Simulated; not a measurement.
# Cd, a composed functional: a self-consistent calculation at fixed positions

Program: an electronic-structure code (development build), plane waves with its own PAW datasets. The cell is a known structure type with other elements put in, then strained and with its atoms displaced. It was generated, and needn't be a real material.

## Input

Lengths are in Å, energies in eV and positions fractional. Keys for the starting density, mixing and convergence are left out.

```yaml
crystal:
  lattice:
    - [-1.697784, 1.710084, 1.70297]
    - [1.684825, -1.660335, 1.640263]
    - [1.681022, 1.643573, -1.653222]
  atoms:
    - { symbol: Cd, position: [0.995893, 0.998516, 0.02121] }
kpoints:
  mp_grid: { grid: [7, 7, 7], shift: [0.5, 0.5, 0.0] }
magnetization:
  spin_polarized: false
scf:
  occupations: { method: fermi_dirac }
  lower_state_search: "off"
hamiltonian:
  pseudopotentials: { kind: paw }
  xc:
    exchange: { pbe: { weight: 1.0, kappa: 0.738, mu: 0.1031 } }
    correlation: { pbe: { weight: 1.0, beta: 0.064 } }
basis:
  ecutwfc: 420
```

## Result

- Free energy: -8157.9441 eV per cell, -8157.9441 eV per atom (its zero depends on the PAW datasets)
- Energy extrapolated to zero smearing: -8157.9372 eV per cell
- Valence electrons: 20
- k-points at the start of the run: 172
- Spin: not polarised

Electrons near each atom are the smooth valence density's integral over a sphere (radii in Å: Cd 1.40). The spheres may overlap, only waves up to 11 Å⁻¹ are summed, and the values aren't ionic charges.

| Atom | Electrons |
|---|---|
| Cd 1 | 18.85 |

Long-wave Fourier components of the smooth valence density, as its integral over the cell times exp(-iG·r), in electrons:

| h k l | d, Å | Re | Im |
|---|---|---|---|
| 1 0 0 | 2.403 | 11.2 | 0.29 |
| 1 -1 0 | 2.387 | 11.1 | 0.18 |
| 1 0 -1 | 2.380 | 11.0 | 1.76 |
| 0 0 1 | 2.364 | 10.9 | -1.47 |
| 0 1 0 | 2.363 | 11.0 | 0.10 |
| 0 1 -1 | 2.333 | 10.8 | 1.55 |
| 1 -1 -1 | 1.683 | 7.13 | 1.08 |
| 1 -1 1 | 1.676 | 7.12 | -0.83 |
| 1 1 -1 | 1.671 | 7.03 | 1.19 |
| 2 -1 0 | 1.389 | 4.96 | 0.21 |
| 2 -1 -1 | 1.387 | 4.87 | 0.86 |
| 2 0 -1 | 1.386 | 4.86 | 0.91 |
| 1 0 1 | 1.376 | 4.83 | -0.52 |
| 1 1 0 | 1.375 | 4.84 | 0.17 |

This state isn't known to be the ground state.
